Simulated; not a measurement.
# Ge2H8, r2SCAN: a self-consistent calculation at fixed positions

Program: an electronic-structure code (development build), plane waves with its own PAW datasets. The cell is a known structure type with other elements put in, at an estimated volume. It was generated, and needn't be a real material.

## Input

Lengths are in Å, energies in eV and positions fractional. Keys for the starting density, mixing and convergence are left out.

```yaml
crystal:
  lattice:
    - [0.0, 4.301294, 0.0]
    - [4.196983, -2.150647, 0.0]
    - [-0.144898, 2.150647, -7.224226]
  atoms:
    - { symbol: Ge, position: [0.9258, 0.75, 0.75] }
    - { symbol: Ge, position: [0.0742, 0.25, 0.25] }
    - { symbol: H, position: [0.9698, 0.4509, 0.8035] }
    - { symbol: H, position: [0.3224, 0.0491, 0.6965] }
    - { symbol: H, position: [0.0302, 0.5491, 0.1965] }
    - { symbol: H, position: [0.6776, 0.9509, 0.3035] }
    - { symbol: H, position: [0.7493, 0.6467, 0.5765] }
    - { symbol: H, position: [0.6791, 0.8533, 0.9235] }
    - { symbol: H, position: [0.2507, 0.3533, 0.4235] }
    - { symbol: H, position: [0.3209, 0.1467, 0.0765] }
kpoints:
  mp_grid: { grid: [5, 4, 3], shift: [0.0, 0.5, 0.5] }
magnetization:
  spin_polarized: false
scf:
  occupations: { method: fermi_dirac }
  lower_state_search: "off"
hamiltonian:
  pseudopotentials: { kind: paw }
  xc: r2scan
basis:
  ecutwfc: 500
```

## Result

- Free energy: -8731.8646 eV per cell, -873.1865 eV per atom (its zero depends on the PAW datasets)
- Energy extrapolated to zero smearing: -8731.8646 eV per cell
- Valence electrons: 36
- k-points at the start of the run: 30
- Spin: not polarised

Electrons near each atom are the smooth valence density's integral over a sphere (radii in Å: Ge 1.40, H 0.66). The spheres may overlap, only waves up to 11 Å⁻¹ are summed, and the values aren't ionic charges.

| Atom | Electrons |
|---|---|
| Ge 1 | 13.31 |
| Ge 2 | 13.31 |
| H 3 | 0.64 |
| H 4 | 0.64 |
| H 5 | 0.64 |
| H 6 | 0.64 |
| H 7 | 0.65 |
| H 8 | 0.65 |
| H 9 | 0.65 |
| H 10 | 0.65 |

Long-wave Fourier components of the smooth valence density, as the integral over the cell of the density times exp(-iG·r), in electrons:

| h k l | d, Å | Re | Im |
|---|---|---|---|
| 1 0 0 | 3.709 | 19.3 | 0.00 |
| 1 -1 1 | 3.709 | 19.3 | 0.00 |
| 1 0 1 | 3.692 | -9.79 | 0.00 |
| 1 -1 0 | 3.692 | 9.79 | 0.00 |
| 0 1 -1 | 3.660 | 22.3 | 0.00 |
| 0 0 2 | 3.612 | -21.9 | 0.00 |
| 0 1 1 | 3.597 | -20.8 | 0.00 |
| 1 0 -1 | 3.010 | 9.08 | 0.00 |
| 1 -1 2 | 3.010 | -9.08 | 0.00 |
| 1 0 2 | 2.983 | -18.9 | 0.00 |
| 1 -1 -1 | 2.983 | -18.9 | 0.00 |
| 1 1 0 | 2.321 | -11.1 | 0.00 |
| 1 -2 1 | 2.321 | 11.1 | 0.00 |
| 1 -1 3 | 2.317 | -14.6 | 0.00 |

This state isn't known to be the ground state.
